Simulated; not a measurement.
# HoClO4Bi2, PBE: a self-consistent calculation at fixed positions

Program: an electronic-structure code (development build), plane waves with its own PAW datasets. The cell matches entry 1526501 of the Crystallography Open Database, at 1.044 times its volume per atom.

## Input

Lengths are in Å, energies in eV and positions fractional. Keys for the starting density, mixing and convergence are left out.

```yaml
crystal:
  lattice:
    - [3.905065, 0.0, 0.0]
    - [0.0, 3.905065, 0.0]
    - [0.0, 0.0, 9.013718]
  atoms:
    - { symbol: Ho, position: [0.0, 0.0, 0.0] }
    - { symbol: Cl, position: [0.0, 0.0, 0.5] }
    - { symbol: O, position: [0.5, 0.0, 0.847] }
    - { symbol: O, position: [0.0, 0.5, 0.847] }
    - { symbol: O, position: [0.5, 0.0, 0.153] }
    - { symbol: O, position: [0.0, 0.5, 0.153] }
    - { symbol: Bi, position: [0.5, 0.5, 0.7191] }
    - { symbol: Bi, position: [0.5, 0.5, 0.2809] }
kpoints:
  mp_grid: { grid: [5, 5, 2], shift: [0.0, 0.0, 0.5] }
magnetization:
  spin_polarized: false
scf:
  occupations: { method: fermi_dirac }
  lower_state_search: "off"
hamiltonian:
  pseudopotentials: { kind: paw }
  xc: pbe
basis:
  ecutwfc: 420
```

## Result

- Free energy: -39464.3010 eV per cell, -4933.0376 eV per atom (its zero depends on the PAW datasets)
- Energy extrapolated to zero smearing: -39463.9664 eV per cell
- Valence electrons: 82
- k-points at the start of the run: 6
- Spin: not polarised

Electrons near each atom are the smooth valence density's integral over a sphere (radii in Å: Ho 1.40, Cl 1.28, O 0.95, Bi 1.40). The spheres may overlap, only waves up to 11 Å⁻¹ are summed, and the values aren't ionic charges.

| Atom | Electrons |
|---|---|
| Ho 1 | 18.92 |
| Cl 2 | 6.18 |
| O 3 | 5.66 |
| O 4 | 5.66 |
| O 5 | 5.66 |
| O 6 | 5.66 |
| Bi 7 | 12.68 |
| Bi 8 | 12.68 |

Long-wave Fourier components of the smooth valence density, as its integral over the cell times exp(-iG·r), in electrons:

| h k l | d, Å | Re | Im |
|---|---|---|---|
| 0 0 1 | 9.014 | 21.3 | 0.00 |
| 0 0 2 | 4.507 | -5.37 | 0.00 |
| 0 1 0 | 3.905 | 0.92 | 0.00 |
| 1 0 0 | 3.905 | 0.92 | 0.00 |
| 0 1 1 | 3.583 | 14.4 | 0.00 |
| 0 1 -1 | 3.583 | 14.4 | 0.00 |
| 1 0 1 | 3.583 | 14.4 | 0.00 |
| 1 0 -1 | 3.583 | 14.4 | 0.00 |
| 0 0 3 | 3.005 | 1.18 | 0.00 |
| 0 1 2 | 2.951 | 31.1 | 0.00 |
| 0 1 -2 | 2.951 | 31.1 | 0.00 |
| 1 0 2 | 2.951 | 31.1 | 0.00 |
| 1 0 -2 | 2.951 | 31.1 | 0.00 |
| 1 1 0 | 2.761 | 13.1 | 0.00 |

This state isn't known to be the ground state.
